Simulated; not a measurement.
# Pd2Ge8Hg6, r2SCAN: a self-consistent calculation at fixed positions

Program: an electronic-structure code (development build), plane waves with its own PAW datasets. The cell is a known structure type with other elements put in, at an estimated volume. It was generated, and needn't be a real material.

## Input

Lengths are in Å, energies in eV and positions fractional. Keys for the starting density, mixing and convergence are left out.

```yaml
crystal:
  lattice:
    - [6.320422, 0.0, 0.0]
    - [0.0, 11.387578, 0.0]
    - [0.0, 0.0, 5.5989]
  atoms:
    - { symbol: Pd, position: [0.25, 0.75, 0.30688] }
    - { symbol: Pd, position: [0.75, 0.25, 0.69312] }
    - { symbol: Ge, position: [0.55304, 0.25, 0.05976] }
    - { symbol: Ge, position: [0.94696, 0.25, 0.05976] }
    - { symbol: Ge, position: [0.05304, 0.75, 0.94024] }
    - { symbol: Ge, position: [0.44696, 0.75, 0.94024] }
    - { symbol: Hg, position: [0.25, 0.25, 0.574] }
    - { symbol: Hg, position: [0.75, 0.75, 0.426] }
    - { symbol: Hg, position: [0.25, 0.01548, 0.16684] }
    - { symbol: Hg, position: [0.25, 0.48452, 0.16684] }
    - { symbol: Hg, position: [0.75, 0.98452, 0.83316] }
    - { symbol: Hg, position: [0.75, 0.51548, 0.83316] }
    - { symbol: Ge, position: [0.25, 0.63993, 0.66994] }
    - { symbol: Ge, position: [0.25, 0.86007, 0.66994] }
    - { symbol: Ge, position: [0.75, 0.36007, 0.33006] }
    - { symbol: Ge, position: [0.75, 0.13993, 0.33006] }
kpoints:
  mp_grid: { grid: [3, 2, 3], shift: [0.0, 0.0, 0.5] }
magnetization:
  spin_polarized: false
scf:
  occupations: { method: fermi_dirac }
  lower_state_search: "off"
hamiltonian:
  pseudopotentials: { kind: paw }
  xc: r2scan
basis:
  ecutwfc: 500
```

## Result

- Free energy: -131352.6910 eV per cell, -8209.5432 eV per atom (its zero depends on the PAW datasets)
- Energy extrapolated to zero smearing: -131352.5299 eV per cell
- Valence electrons: 268
- k-points at the start of the run: 8
- Spin: not polarised

Electrons near each atom are the smooth valence density's integral over a sphere (radii in Å: Pd 1.40, Ge 1.40, Hg 1.40). The spheres may overlap, only waves up to 11 Å⁻¹ are summed, and the values aren't ionic charges.

| Atom | Electrons |
|---|---|
| Pd 1 | 17.58 |
| Pd 2 | 17.58 |
| Ge 3 | 13.21 |
| Ge 4 | 13.21 |
| Ge 5 | 13.21 |
| Ge 6 | 13.21 |
| Hg 7 | 18.44 |
| Hg 8 | 18.44 |
| Hg 9 | 18.43 |
| Hg 10 | 18.43 |
| Hg 11 | 18.43 |
| Hg 12 | 18.43 |
| Ge 13 | 13.21 |
| Ge 14 | 13.21 |
| Ge 15 | 13.21 |
| Ge 16 | 13.21 |

Long-wave Fourier components of the smooth valence density, as its integral over the cell times exp(-iG·r), in electrons:

| h k l | d, Å | Re | Im |
|---|---|---|---|
| 0 2 0 | 5.694 | -56.9 | 0.00 |
| 0 0 1 | 5.599 | 14.6 | 0.00 |
| 1 1 0 | 5.526 | 44.1 | 0.00 |
| 1 -1 0 | 5.526 | -44.1 | 0.00 |
| 0 1 1 | 5.024 | -11.9 | 0.00 |
| 0 1 -1 | 5.024 | 11.9 | 0.00 |
| 1 0 1 | 4.191 | -21.5 | 0.00 |
| 1 0 -1 | 4.191 | 21.5 | 0.00 |
| 0 2 1 | 3.992 | 29.1 | 0.00 |
| 0 2 -1 | 3.992 | 29.1 | 0.00 |
| 1 1 1 | 3.933 | 11.3 | 0.00 |
| 1 1 -1 | 3.933 | 11.3 | 0.00 |
| 1 -1 1 | 3.933 | -11.3 | 0.00 |
| 1 -1 -1 | 3.933 | -11.3 | 0.00 |

This state isn't known to be the ground state.
